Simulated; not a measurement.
# B2Rh3Ce, PBE: a self-consistent calculation at fixed positions

Program: an electronic-structure code (development build), plane waves with its own PAW datasets. The cell matches entry 1510972 of the Crystallography Open Database, at 1.000 times its volume per atom.

## Input

Lengths are in Å, energies in eV and positions fractional. Keys for the starting density, mixing and convergence are left out.

```yaml
crystal:
  lattice:
    - [5.49840011, 0.0, 0.0]
    - [-2.74920006, 4.76175048, 0.0]
    - [0.0, 0.0, 3.08466346]
  atoms:
    - { symbol: B, position: [0.3333, 0.6667, 0.0] }
    - { symbol: B, position: [0.6666, 0.3333, 0.0] }
    - { symbol: Rh, position: [0.5, 0.0, 0.5] }
    - { symbol: Rh, position: [0.5, 0.5, 0.5] }
    - { symbol: Rh, position: [0.0, 0.5, 0.5] }
    - { symbol: Ce, position: [0.0, 0.0, 0.0] }
kpoints:
  mp_grid: { grid: [4, 4, 6], shift: [0.0, 0.0, 0.5] }
magnetization:
  spin_polarized: true
scf:
  occupations: { method: cold, width: 0.1598 }
hamiltonian:
  pseudopotentials: { kind: paw }
  xc: pbe
basis:
  ecutwfc: 420
```

## Result

- Free energy: -26100.1615 eV per cell, -4350.0269 eV per atom (its zero depends on the PAW datasets)
- Energy extrapolated to zero smearing: -26100.1601 eV per cell
- Valence electrons: 69
- k-points at the start of the run: 21
- Spin: collinear
- Total spin moment of the cell: about 0.8 μB

Electrons near each atom are the smooth valence density's integral over a sphere (radii in Å: B 1.15, Rh 1.40, Ce 1.40). The spheres may overlap, only waves up to 11 Å⁻¹ are summed, and the values aren't ionic charges. The spin moments are the program's own, from other spheres that don't overlap.

| Atom | Electrons | Spin moment, μB |
|---|---|---|
| B 1 | 3.00 | 0.00 |
| B 2 | 3.00 | 0.00 |
| Rh 3 | 16.60 | -0.01 |
| Rh 4 | 16.60 | -0.01 |
| Rh 5 | 16.60 | -0.01 |
| Ce 6 | 9.46 | 0.70 |

Long-wave Fourier components of the smooth valence density, as its integral over the cell times exp(-iG·r), in electrons:

| h k l | d, Å | Re | Im |
|---|---|---|---|
| 1 -1 0 | 4.762 | -8.20 | 0.00 |
| 1 0 0 | 4.762 | -8.20 | 0.00 |
| 0 1 0 | 4.762 | -8.19 | 0.00 |
| 0 0 1 | 3.085 | -25.2 | 0.00 |
| 2 -1 0 | 2.749 | -3.82 | 0.00 |
| 1 1 0 | 2.749 | -3.82 | 0.00 |
| 1 -2 0 | 2.749 | -3.82 | 0.00 |
| 1 0 1 | 2.589 | 11.6 | 0.00 |
| 1 0 -1 | 2.589 | 11.6 | 0.00 |
| 1 -1 1 | 2.589 | 11.6 | 0.00 |
| 1 -1 -1 | 2.589 | 11.6 | 0.00 |
| 0 1 1 | 2.589 | 11.6 | 0.00 |
| 0 1 -1 | 2.589 | 11.6 | 0.00 |
| 2 -2 0 | 2.381 | 27.2 | 0.00 |

This state isn't known to be the ground state. An open f shell has many self-consistent states, and a run often ends in a higher one.
